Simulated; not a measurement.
# InSi2Hg6, PBE: a self-consistent calculation at fixed positions

Program: an electronic-structure code (development build), plane waves with its own PAW datasets. The cell is a known structure type with other elements put in, then strained and with its atoms displaced. It was generated, and needn't be a real material.

## Input

Lengths are in Å, energies in eV and positions fractional. Keys for the starting density, mixing and convergence are left out.

```yaml
crystal:
  lattice:
    - [7.674308, -0.066806, -0.031559]
    - [-3.89501, 6.536749, -0.044371]
    - [-0.014965, -0.032936, 3.773682]
  atoms:
    - { symbol: In, position: [0.975094, 0.976224, 0.535658] }
    - { symbol: Si, position: [0.336909, 0.67761, 0.940816] }
    - { symbol: Si, position: [0.67581, 0.350197, 0.017636] }
    - { symbol: Hg, position: [0.588407, 0.018191, 0.441643] }
    - { symbol: Hg, position: [0.398856, 0.398191, 0.538619] }
    - { symbol: Hg, position: [0.98794, 0.615679, 0.515719] }
    - { symbol: Hg, position: [0.236493, 0.984768, 0.966669] }
    - { symbol: Hg, position: [0.745045, 0.736724, 0.972509] }
    - { symbol: Hg, position: [0.021065, 0.248309, 0.976854] }
kpoints:
  mp_grid: { grid: [3, 3, 5], shift: [0.0, 0.5, 0.0] }
magnetization:
  spin_polarized: false
scf:
  occupations: { method: fermi_dirac }
  lower_state_search: "off"
hamiltonian:
  pseudopotentials: { kind: paw }
  xc: pbe
basis:
  ecutwfc: 420
```

## Result

- Free energy: -89744.6467 eV per cell, -9971.6274 eV per atom (its zero depends on the PAW datasets)
- Energy extrapolated to zero smearing: -89744.5895 eV per cell
- Valence electrons: 141
- k-points at the start of the run: 23
- Spin: not polarised

Electrons near each atom are the smooth valence density's integral over a sphere (radii in Å: In 1.40, Si 1.40, Hg 1.40). The spheres may overlap, only waves up to 11 Å⁻¹ are summed, and the values aren't ionic charges.

| Atom | Electrons |
|---|---|
| In 1 | 11.95 |
| Si 2 | 2.93 |
| Si 3 | 2.98 |
| Hg 4 | 18.57 |
| Hg 5 | 18.59 |
| Hg 6 | 18.64 |
| Hg 7 | 18.73 |
| Hg 8 | 18.83 |
| Hg 9 | 18.70 |

Long-wave Fourier components of the smooth valence density, as its integral over the cell times exp(-iG·r), in electrons:

| h k l | d, Å | Re | Im |
|---|---|---|---|
| 1 -1 0 | 6.660 | 17.8 | -6.49 |
| 1 0 0 | 6.558 | 15.2 | -0.25 |
| 0 1 0 | 6.502 | 14.6 | 2.75 |
| 2 -1 0 | 3.837 | -11.3 | -3.16 |
| 1 -2 0 | 3.803 | -30.8 | 0.53 |
| 0 0 1 | 3.773 | -4.70 | 9.83 |
| 1 1 0 | 3.746 | -20.6 | 3.66 |
| 2 -2 0 | 3.330 | 15.5 | 5.63 |
| 1 0 -1 | 3.294 | 7.37 | -9.15 |
| 0 1 -1 | 3.289 | 11.9 | 4.39 |
| 1 -1 1 | 3.286 | 16.8 | 14.3 |
| 1 -1 -1 | 3.280 | 9.90 | -7.39 |
| 2 0 0 | 3.279 | 15.9 | -1.17 |
| 0 2 0 | 3.251 | 11.5 | -0.84 |

This state isn't known to be the ground state.
